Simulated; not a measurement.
# Nd2PdO4, PBE +U: a self-consistent calculation at fixed positions

Program: an electronic-structure code (development build), plane waves with its own PAW datasets. The cell is a known structure type with other elements put in, at an estimated volume. It was generated, and needn't be a real material.

## Input

Lengths are in Å, energies in eV and positions fractional. Keys for the starting density, mixing and convergence are left out.

```yaml
crystal:
  lattice:
    - [0.0, 4.011389, 0.0]
    - [4.011389, 0.0, 0.0]
    - [2.005695, 2.005695, -6.242137]
  symmetry: { detect: false, time_reversal: true }
  atoms:
    - { symbol: Nd, position: [0.351, 0.351, 0.298] }
    - { symbol: Nd, position: [0.649, 0.649, 0.702] }
    - { symbol: Pd, position: [0.0, 0.0, 0.0] }
    - { symbol: O, position: [0.5, 0.0, 0.0] }
    - { symbol: O, position: [0.0, 0.5, 0.0] }
    - { symbol: O, position: [0.75, 0.25, 0.5] }
    - { symbol: O, position: [0.25, 0.75, 0.5] }
kpoints:
  mp_grid: { grid: [5, 5, 3], shift: [0.0, 0.0, 0.5] }
magnetization:
  spin_polarized: false
scf:
  occupations: { method: fermi_dirac }
hamiltonian:
  pseudopotentials: { kind: paw }
  xc: pbe
  hubbard:
    projectors: atomic
    sites:
      - { species: Nd, l: f, u_eff: 2.26 }
      - { species: Pd, l: d, u_eff: 1.84 }
basis:
  ecutwfc: 420
```

## Result

- Free energy: -23904.9729 eV per cell, -3414.9961 eV per atom (its zero depends on the PAW datasets)
- Energy extrapolated to zero smearing: -23904.8428 eV per cell
- Valence electrons: 70
- k-points at the start of the run: 38
- Spin: not polarised

Electrons near each atom are the smooth valence density's integral over a sphere (radii in Å: Nd 1.40, Pd 1.40, O 0.95). The spheres may overlap, only waves up to 11 Å⁻¹ are summed, and the values aren't ionic charges.

| Atom | Electrons |
|---|---|
| Nd 1 | 11.46 |
| Nd 2 | 11.46 |
| Pd 3 | 17.74 |
| O 4 | 5.67 |
| O 5 | 5.67 |
| O 6 | 5.68 |
| O 7 | 5.68 |

Eigenvalues of the Hubbard occupation matrices (for one spin):

- Nd 1 4f: 0.02 0.02 0.03 0.03 0.09 0.46 0.99
- Nd 2 4f: 0.02 0.02 0.03 0.03 0.09 0.46 0.99
- Pd 3 4d: 0.69 0.96 0.99 0.99 0.99

Long-wave Fourier components of the smooth valence density, as its integral over the cell times exp(-iG·r), in electrons:

| h k l | d, Å | Re | Im |
|---|---|---|---|
| 0 0 1 | 6.242 | 9.24 | 0.00 |
| 0 1 1 | 3.819 | 3.59 | 0.00 |
| 1 0 1 | 3.819 | 3.58 | 0.00 |
| 0 1 0 | 3.819 | 3.58 | 0.00 |
| 1 0 0 | 3.819 | 3.59 | 0.00 |
| 0 0 2 | 3.121 | 19.1 | 0.00 |
| 0 1 2 | 2.888 | 22.9 | 0.00 |
| 1 0 2 | 2.888 | 22.9 | 0.00 |
| 0 1 -1 | 2.888 | 22.9 | 0.00 |
| 1 0 -1 | 2.888 | 22.9 | 0.00 |
| 1 -1 0 | 2.837 | 5.86 | 0.00 |
| 1 1 1 | 2.837 | 5.87 | 0.00 |
| 1 1 2 | 2.582 | 7.20 | 0.00 |
| 1 -1 1 | 2.582 | 7.23 | 0.00 |

This state isn't known to be the ground state.
